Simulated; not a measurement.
# MgAu4Sn, HSE06: a self-consistent calculation at fixed positions

Program: an electronic-structure code (development build), plane waves with its own PAW datasets. The system is an isolated atom, molecule or cluster in a periodic box.

## Input

Lengths are in Å, energies in eV and positions fractional. Keys for the starting density, mixing and convergence are left out.

```yaml
crystal:
  lattice:
    - [12.82401, 0.0, 0.0]
    - [0.0, 13.664888, 0.0]
    - [0.0, 0.0, 12.993123]
  atoms:
    - { symbol: Mg, position: [0.539028644, 0.529570197, 0.517320246] }
    - { symbol: Au, position: [0.589129314, 0.446231001, 0.334212369] }
    - { symbol: Au, position: [0.338619691, 0.578321603, 0.51928441] }
    - { symbol: Au, position: [0.661380309, 0.682217491, 0.553863485] }
    - { symbol: Au, position: [0.572202612, 0.393082557, 0.665787631] }
    - { symbol: Sn, position: [0.619103461, 0.317782509, 0.480060888] }
kpoints:
  mp_grid: { grid: [1, 1, 1], shift: [0, 0, 0] }
magnetization:
  spin_polarized: false
scf:
  occupations: { method: fermi_dirac }
hamiltonian:
  pseudopotentials: { kind: paw }
  xc: hse06
basis:
  ecutwfc: 420
```

## Result

- Free energy: -60555.1325 eV per cell, -10092.5221 eV per atom (its zero depends on the PAW datasets)
- Valence electrons: 100
- k-points at the start of the run: 1
- Spin: not polarised

Electrons near each atom are the smooth valence density's integral over a sphere (radii in Å: Mg 1.40, Au 1.40, Sn 1.40). The spheres may overlap, only waves up to 11 Å⁻¹ are summed, and the values aren't ionic charges.

| Atom | Electrons |
|---|---|
| Mg 1 | 8.91 |
| Au 2 | 17.78 |
| Au 3 | 17.73 |
| Au 4 | 17.73 |
| Au 5 | 17.76 |
| Sn 6 | 12.07 |

Long-wave Fourier components of the smooth valence density, as its integral over the cell times exp(-iG·r), in electrons:

| h k l | d, Å | Re | Im |
|---|---|---|---|
| 0 1 0 | 13.665 | -71.2 | -2.10 |
| 0 0 1 | 12.993 | -77.6 | 7.84 |
| 1 0 0 | 12.824 | -70.9 | 29.2 |
| 0 1 1 | 9.416 | 49.6 | -7.84 |
| 0 1 -1 | 9.416 | 57.0 | -3.22 |
| 1 1 0 | 9.351 | 61.1 | -5.13 |
| 1 -1 0 | 9.351 | 43.4 | -22.5 |
| 1 0 1 | 9.127 | 51.9 | -23.9 |
| 1 0 -1 | 9.127 | 53.8 | -14.0 |
| 1 1 1 | 7.590 | -44.6 | 2.36 |
| 1 1 -1 | 7.590 | -41.3 | 6.16 |
| 1 -1 1 | 7.590 | -34.8 | 12.1 |
| 1 -1 -1 | 7.590 | -29.8 | 2.97 |
| 0 2 0 | 6.832 | 15.9 | 5.82 |

This state isn't known to be the ground state.
